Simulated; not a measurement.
# SiB, r2SCAN: a self-consistent calculation at fixed positions

Program: an electronic-structure code (development build), plane waves with its own PAW datasets. The system is an isolated atom, molecule or cluster in a periodic box.

## Input

Lengths are in Å, energies in eV and positions fractional. Keys for the starting density, mixing and convergence are left out.

```yaml
crystal:
  lattice:
    - [12.62723, 0.0, 0.0]
    - [0.0, 12.62723, 0.0]
    - [0.0, 0.0, 12.62723]
  atoms:
    - { symbol: Si, position: [0.5, 0.5, 0.431441799], spin: 2.0 }
    - { symbol: B, position: [0.5, 0.5, 0.568558201] }
kpoints:
  mp_grid: { grid: [1, 1, 1], shift: [0.0, 0.0, 0.0] }
magnetization:
  spin_polarized: true
scf:
  occupations: { method: fermi_dirac, width: 0.0162 }
hamiltonian:
  pseudopotentials: { kind: paw }
  xc: r2scan
basis:
  ecutwfc: 500
total_charge: -1
```

## Result

- Free energy: -791.2263 eV per cell, -395.6132 eV per atom (its zero depends on the PAW datasets)
- Energy extrapolated to zero smearing: -791.2263 eV per cell
- Valence electrons: 8
- k-points at the start of the run: 1 (the crystal's symmetry wasn't imposed)
- Spin: collinear
- Total spin moment of the cell: about 2.0 μB

Electrons near each atom are the smooth valence density's integral over a sphere (radii in Å: Si 1.40, B 1.15). The spheres may overlap, only waves up to 11 Å⁻¹ are summed, and the values aren't ionic charges. The spin moments are the program's own, from other spheres that don't overlap.

| Atom | Electrons | Spin moment, μB |
|---|---|---|
| Si 1 | 3.33 | 0.08 |
| B 2 | 2.54 | 0.40 |

Long-wave Fourier components of the smooth valence density, as its integral over the cell times exp(-iG·r), in electrons:

| h k l | d, Å | Re | Im |
|---|---|---|---|
| 0 0 1 | 12.627 | -6.64 | -0.40 |
| 0 1 0 | 12.627 | -7.35 | 0.00 |
| 1 0 0 | 12.627 | -7.35 | 0.00 |
| 0 1 1 | 8.929 | 6.12 | 0.34 |
| 0 1 -1 | 8.929 | 6.12 | -0.34 |
| 1 0 1 | 8.929 | 6.12 | 0.34 |
| 1 0 -1 | 8.929 | 6.12 | -0.34 |
| 1 1 0 | 8.929 | 6.67 | 0.00 |
| 1 -1 0 | 8.929 | 6.89 | 0.00 |
| 1 1 1 | 7.290 | -5.57 | -0.27 |
| 1 1 -1 | 7.290 | -5.57 | 0.27 |
| 1 -1 1 | 7.290 | -5.76 | -0.29 |
| 1 -1 -1 | 7.290 | -5.76 | 0.29 |
| 0 0 2 | 6.314 | 3.71 | 0.37 |

This state isn't known to be the ground state.
